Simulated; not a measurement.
# HgRh2Ge2, a composed functional: a self-consistent calculation at fixed positions

Program: an electronic-structure code (development build), plane waves with its own PAW datasets. The cell is a known structure type with other elements put in, at an estimated volume. It was generated, and needn't be a real material.

## Input

Lengths are in Å, energies in eV and positions fractional. Keys for the starting density, mixing and convergence are left out.

```yaml
crystal:
  lattice:
    - [0.0, 4.060567, 0.0]
    - [4.060567, 0.0, 0.0]
    - [2.030283, 2.030283, -5.066176]
  atoms:
    - { symbol: Hg, position: [0.0, 0.0, 0.0] }
    - { symbol: Rh, position: [0.75, 0.25, 0.5] }
    - { symbol: Rh, position: [0.25, 0.75, 0.5] }
    - { symbol: Ge, position: [0.3755, 0.3755, 0.249] }
    - { symbol: Ge, position: [0.6245, 0.6245, 0.751] }
kpoints:
  mp_grid: { grid: [5, 5, 4], shift: [0.5, 0.5, 0.5] }
magnetization:
  spin_polarized: false
scf:
  occupations: { method: cold, width: 0.2749 }
  lower_state_search: "off"
hamiltonian:
  pseudopotentials: { kind: paw }
  xc:
    exchange: { pbe: { weight: 1.0, kappa: 1.24, mu: 0.2407 } }
    correlation: { pbe: { weight: 1.0, beta: 0.0312 } }
basis:
  ecutwfc: 420
```

## Result

- Free energy: -35415.6677 eV per cell, -7083.1335 eV per atom (its zero depends on the PAW datasets)
- Energy extrapolated to zero smearing: -35415.6656 eV per cell
- Valence electrons: 82
- k-points at the start of the run: 30
- Spin: not polarised

Electrons near each atom are the smooth valence density's integral over a sphere (radii in Å: Hg 1.40, Rh 1.40, Ge 1.40). The spheres may overlap, only waves up to 11 Å⁻¹ are summed, and the values aren't ionic charges.

| Atom | Electrons |
|---|---|
| Hg 1 | 18.60 |
| Rh 2 | 16.59 |
| Rh 3 | 16.59 |
| Ge 4 | 13.47 |
| Ge 5 | 13.47 |

Long-wave Fourier components of the smooth valence density, as its integral over the cell times exp(-iG·r), in electrons:

| h k l | d, Å | Re | Im |
|---|---|---|---|
| 0 0 1 | 5.066 | -11.8 | 0.00 |
| 0 1 0 | 3.769 | -0.71 | 0.00 |
| 0 1 1 | 3.769 | -0.71 | 0.00 |
| 1 0 0 | 3.769 | -0.71 | 0.00 |
| 1 0 1 | 3.769 | -0.71 | 0.00 |
| 1 -1 0 | 2.871 | 10.2 | 0.00 |
| 1 1 1 | 2.871 | 10.2 | 0.00 |
| 0 1 2 | 2.597 | 23.3 | 0.00 |
| 0 1 -1 | 2.597 | 23.3 | 0.00 |
| 1 0 2 | 2.597 | 23.3 | 0.00 |
| 1 0 -1 | 2.597 | 23.3 | 0.00 |
| 0 0 2 | 2.533 | 11.5 | 0.00 |
| 1 -1 1 | 2.498 | 28.6 | 0.00 |
| 1 -1 -1 | 2.498 | 28.6 | 0.00 |

This state isn't known to be the ground state.
